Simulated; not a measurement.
# Pt2Ti2As2, PBE: a self-consistent calculation at fixed positions

Program: an electronic-structure code (development build), plane waves with its own PAW datasets. The cell is a known structure type with other elements put in, then strained and with its atoms displaced. It was generated, and needn't be a real material.

## Input

Lengths are in Å, energies in eV and positions fractional. Keys for the starting density, mixing and convergence are left out.

```yaml
crystal:
  lattice:
    - [3.756374, -0.115776, -0.046257]
    - [-0.115776, 3.599371, -0.013378]
    - [-0.094286, -0.027267, 7.656474]
  atoms:
    - { symbol: Pt, position: [0.017, 0.479218, 0.29187] }
    - { symbol: Pt, position: [0.492948, 0.011693, 0.704676] }
    - { symbol: Ti, position: [0.984276, 0.982426, 0.993288] }
    - { symbol: Ti, position: [0.497677, 0.510777, 0.997558] }
    - { symbol: As, position: [0.020288, 0.510968, 0.657463] }
    - { symbol: As, position: [0.472087, 0.975046, 0.345228] }
kpoints:
  mp_grid: { grid: [5, 5, 3], shift: [0.5, 0.5, 0.5] }
magnetization:
  spin_polarized: false
scf:
  occupations: { method: fermi_dirac }
  lower_state_search: "off"
hamiltonian:
  pseudopotentials: { kind: paw }
  xc: pbe
basis:
  ecutwfc: 420
```

## Result

- Free energy: -39759.3420 eV per cell, -6626.5570 eV per atom (its zero depends on the PAW datasets)
- Energy extrapolated to zero smearing: -39759.2527 eV per cell
- Valence electrons: 90
- k-points at the start of the run: 38
- Spin: not polarised

Electrons near each atom are the smooth valence density's integral over a sphere (radii in Å: Pt 1.40, Ti 1.40, As 1.40). The spheres may overlap, only waves up to 11 Å⁻¹ are summed, and the values aren't ionic charges.

| Atom | Electrons |
|---|---|
| Pt 1 | 17.08 |
| Pt 2 | 17.10 |
| Ti 3 | 11.05 |
| Ti 4 | 11.05 |
| As 5 | 14.12 |
| As 6 | 14.12 |

Long-wave Fourier components of the smooth valence density, as its integral over the cell times exp(-iG·r), in electrons:

| h k l | d, Å | Re | Im |
|---|---|---|---|
| 0 0 1 | 7.654 | -2.53 | 0.67 |
| 0 0 2 | 3.827 | -13.7 | 0.67 |
| 1 0 0 | 3.750 | -0.02 | -4.65 |
| 0 1 0 | 3.594 | -0.07 | 1.43 |
| 1 0 -1 | 3.401 | 1.51 | 8.18 |
| 1 0 1 | 3.335 | -0.84 | -2.12 |
| 0 1 -1 | 3.264 | -0.45 | -4.49 |
| 0 1 1 | 3.243 | -0.32 | 5.82 |
| 1 0 -2 | 2.713 | -1.21 | 9.53 |
| 1 -1 0 | 2.680 | -24.3 | 1.99 |
| 1 0 2 | 2.646 | 0.12 | -3.71 |
| 0 1 -2 | 2.631 | 1.02 | -5.31 |
| 0 1 2 | 2.609 | -0.15 | 9.35 |
| 0 0 3 | 2.551 | 43.5 | 1.11 |

This state isn't known to be the ground state.
